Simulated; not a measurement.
# O6Cs3, a composed functional: a self-consistent calculation at fixed positions

Program: an electronic-structure code (development build), plane waves with its own PAW datasets. The cell is a slab in vacuum. It was generated, and needn't be a real material.

## Input

Lengths are in Å, energies in eV and positions fractional. Keys for the starting density, mixing and convergence are left out.

```yaml
crystal:
  lattice:
    - [4.659511, 0.0, 0.0]
    - [-0.737129, -4.603861, 0.0]
    - [0.0, 0.0, 17.798541]
  atoms:
    - { symbol: O, position: [0.657353, 0.8332, 0.08522] }
    - { symbol: O, position: [0.179154, 0.354189, 0.254093] }
    - { symbol: O, position: [0.661685, 0.851142, 0.427182] }
    - { symbol: O, position: [0.856297, 0.643952, 0.083649] }
    - { symbol: O, position: [0.350919, 0.160977, 0.251848] }
    - { symbol: O, position: [0.860369, 0.668487, 0.424527] }
    - { symbol: Cs, position: [0.244342, 0.250788, 0.085117] }
    - { symbol: Cs, position: [0.745336, 0.7501, 0.2541] }
    - { symbol: Cs, position: [0.259678, 0.244308, 0.422169] }
kpoints:
  mp_grid: { grid: [4, 4, 1], shift: [0.0, 0.0, 0.0] }
magnetization:
  spin_polarized: false
scf:
  occupations: { method: fermi_dirac, width: 0.0152 }
  lower_state_search: "off"
hamiltonian:
  pseudopotentials: { kind: paw }
  xc: { exchange: r2scan, correlation: pbe }
basis:
  ecutwfc: 500
```

## Result

- Free energy: -20458.6112 eV per cell, -2273.1790 eV per atom (its zero depends on the PAW datasets)
- Energy extrapolated to zero smearing: -20458.5950 eV per cell
- Valence electrons: 63
- k-points at the start of the run: 10
- Spin: not polarised

Electrons near each atom are the smooth valence density's integral over a sphere (radii in Å: O 0.95, Cs 1.40). The spheres may overlap, only waves up to 11 Å⁻¹ are summed, and the values aren't ionic charges.

| Atom | Electrons |
|---|---|
| O 1 | 5.68 |
| O 2 | 5.85 |
| O 3 | 5.72 |
| O 4 | 5.68 |
| O 5 | 5.85 |
| O 6 | 5.72 |
| Cs 7 | 6.72 |
| Cs 8 | 6.73 |
| Cs 9 | 6.72 |

Long-wave Fourier components of the smooth valence density, as its integral over the cell times exp(-iG·r), in electrons:

| h k l | d, Å | Re | Im |
|---|---|---|---|
| 0 0 1 | 17.799 | -1.00 | -40.5 |
| 0 0 2 | 8.899 | 1.34 | -0.37 |
| 0 0 3 | 5.933 | -1.94 | -17.7 |
| 0 1 0 | 4.604 | -0.32 | 3.65 |
| 1 0 0 | 4.601 | -0.19 | 2.80 |
| 0 1 1 | 4.457 | -1.32 | 0.18 |
| 0 1 -1 | 4.457 | -1.08 | -0.66 |
| 1 0 1 | 4.455 | -0.46 | 0.48 |
| 1 0 -1 | 4.455 | 0.96 | -0.69 |
| 0 0 4 | 4.450 | 2.38 | 0.21 |
| 0 1 2 | 4.089 | 0.84 | 8.66 |
| 0 1 -2 | 4.089 | 0.20 | 6.80 |
| 1 0 2 | 4.087 | 1.81 | 7.73 |
| 1 0 -2 | 4.087 | 0.92 | 7.96 |

This state isn't known to be the ground state.
